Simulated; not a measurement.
# NbCrSe2, a composed functional: a self-consistent calculation at fixed positions

Program: an electronic-structure code (development build), plane waves with its own PAW datasets. The cell is a known structure type with other elements put in, at an estimated volume. It was generated, and needn't be a real material.

## Input

Lengths are in Å, energies in eV and positions fractional. Keys for the starting density, mixing and convergence are left out.

```yaml
crystal:
  lattice:
    - [1.805426, 3.127083, 0.0]
    - [-1.805426, 3.127083, 0.0]
    - [0.0, -2.084722, 6.577442]
  atoms:
    - { symbol: Nb, position: [0.5, 0.5, 0.5] }
    - { symbol: Cr, position: [0.0, 0.0, 0.0] }
    - { symbol: Se, position: [0.2656, 0.2656, 0.7968] }
    - { symbol: Se, position: [0.7344, 0.7344, 0.2032] }
kpoints:
  mp_grid: { grid: [6, 6, 3], shift: [0.0, 0.0, 0.0] }
magnetization:
  spin_polarized: false
scf:
  occupations: { method: fermi_dirac }
  lower_state_search: "off"
hamiltonian:
  pseudopotentials: { kind: paw }
  xc: { exchange: r2scan, correlation: pbe }
basis:
  ecutwfc: 500
```

## Result

- Free energy: -18899.8825 eV per cell, -4724.9706 eV per atom (its zero depends on the PAW datasets)
- Energy extrapolated to zero smearing: -18899.7308 eV per cell
- Valence electrons: 59
- k-points at the start of the run: 34
- Spin: not polarised

Electrons near each atom are the smooth valence density's integral over a sphere (radii in Å: Nb 1.40, Cr 1.40, Se 1.40). The spheres may overlap, only waves up to 11 Å⁻¹ are summed, and the values aren't ionic charges.

| Atom | Electrons |
|---|---|
| Nb 1 | 10.97 |
| Cr 2 | 13.50 |
| Se 3 | 15.33 |
| Se 4 | 15.33 |

Long-wave Fourier components of the smooth valence density, as its integral over the cell times exp(-iG·r), in electrons:

| h k l | d, Å | Re | Im |
|---|---|---|---|
| 0 0 1 | 6.577 | 10.1 | 0.00 |
| 0 0 2 | 3.289 | -1.79 | 0.00 |
| 1 0 0 | 3.088 | 0.51 | 0.00 |
| 0 1 0 | 3.088 | 0.51 | 0.00 |
| 1 1 -1 | 3.088 | 0.51 | 0.00 |
| 0 1 -1 | 2.981 | -5.28 | 0.00 |
| 1 0 -1 | 2.981 | -5.28 | 0.00 |
| 1 1 0 | 2.981 | -5.28 | 0.00 |
| 1 0 1 | 2.641 | 32.7 | 0.00 |
| 0 1 1 | 2.641 | 32.7 | 0.00 |
| 1 1 -2 | 2.641 | 32.7 | 0.00 |
| 0 1 -2 | 2.451 | -5.98 | 0.00 |
| 1 0 -2 | 2.451 | -5.98 | 0.00 |
| 1 1 1 | 2.451 | -5.97 | 0.00 |

This state isn't known to be the ground state.
